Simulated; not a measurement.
# NiMoF6, r2SCAN with spin-orbit coupling: a self-consistent calculation at fixed positions

Program: an electronic-structure code (development build), plane waves with its own PAW datasets. The cell is a known structure type with other elements put in, then strained and with its atoms displaced. It was generated, and needn't be a real material.

## Input

Lengths are in Å, energies in eV and positions fractional. Keys for the starting density, mixing and convergence are left out.

```yaml
crystal:
  lattice:
    - [2.439243, 4.281689, 0.196056]
    - [-2.497786, 4.315489, 0.004859]
    - [0.194035, -2.759846, 4.325313]
  atoms:
    - { symbol: Ni, position: [0.499411, 0.498861, 0.497177], spin: 2, spin_axis: [0.03779, -0.53751, 0.84241] }
    - { symbol: Mo, position: [0.998365, 0.997064, 0.994976], spin: 2, spin_axis: [0.03779, -0.53751, 0.84241] }
    - { symbol: F, position: [0.230633, 0.628777, 0.77868] }
    - { symbol: F, position: [0.923793, 0.224173, 0.775662] }
    - { symbol: F, position: [0.626059, 0.927064, 0.777728] }
    - { symbol: F, position: [0.77783, 0.367544, 0.225678] }
    - { symbol: F, position: [0.076849, 0.770097, 0.216615] }
    - { symbol: F, position: [0.369115, 0.075285, 0.220274] }
kpoints:
  mp_grid: { grid: [4, 5, 4], shift: [0.0, 0.5, 0.0] }
magnetization:
  noncollinear: true
  spin_orbit: true
scf:
  occupations: { method: gaussian, width: 0.0207 }
hamiltonian:
  pseudopotentials: { kind: paw_fr }
  xc: r2scan
basis:
  ecutwfc: 500
```

## Result

- Free energy: -15662.8394 eV per cell, -1957.8549 eV per atom (its zero depends on the PAW datasets)
- Energy extrapolated to zero smearing: -15662.8394 eV per cell
- Valence electrons: 74
- k-points at the start of the run: 80
- Spin: spinor wavefunctions
- Total spin moment of the cell: about (0.0, 0.0, 0.0) μB

Electrons near each atom are the smooth valence density's integral over a sphere (radii in Å: Ni 1.38, Mo 1.40, F 0.96). The spheres may overlap, only waves up to 11 Å⁻¹ are summed, and the values aren't ionic charges. The spin moments are the program's own, under a smooth weight round each atom that overlaps its neighbours', so an atom can show some of a neighbour's spin and they needn't add up to the total.

| Atom | Electrons | Spin moment (x, y, z), μB |
|---|---|---|
| Ni 1 | 17.17 | 0.05, -0.75, 1.17 |
| Mo 2 | 15.70 | -0.04, 0.57, -0.88 |
| F 3 | 6.95 | 0.00, 0.06, -0.10 |
| F 4 | 6.87 | -0.01, 0.07, -0.11 |
| F 5 | 6.84 | 0.00, 0.08, -0.12 |
| F 6 | 6.94 | 0.00, 0.06, -0.09 |
| F 7 | 6.87 | 0.00, 0.07, -0.11 |
| F 8 | 6.84 | 0.00, 0.07, -0.11 |

Long-wave Fourier components of the smooth valence density, as its integral over the cell times exp(-iG·r), in electrons:

| h k l | d, Å | Re | Im |
|---|---|---|---|
| 0 0 1 | 4.378 | 1.30 | 0.07 |
| 1 0 0 | 4.150 | -1.25 | -0.16 |
| 0 1 0 | 4.036 | -1.02 | -0.08 |
| 1 1 -1 | 4.025 | -1.33 | 0.13 |
| 1 1 0 | 3.676 | 26.5 | 0.32 |
| 0 1 -1 | 3.675 | 26.6 | -0.11 |
| 1 0 -1 | 3.423 | 25.7 | -0.37 |
| 1 0 1 | 2.720 | 18.4 | -0.10 |
| 0 1 1 | 2.556 | 17.7 | 1.08 |
| 1 1 -2 | 2.550 | 17.1 | -0.35 |
| 1 2 -1 | 2.493 | 5.22 | 0.01 |
| 1 -1 0 | 2.462 | 4.33 | 0.21 |
| 2 1 -1 | 2.458 | 4.23 | 0.00 |
| 1 1 1 | 2.291 | -8.60 | 0.45 |

This state isn't known to be the ground state.
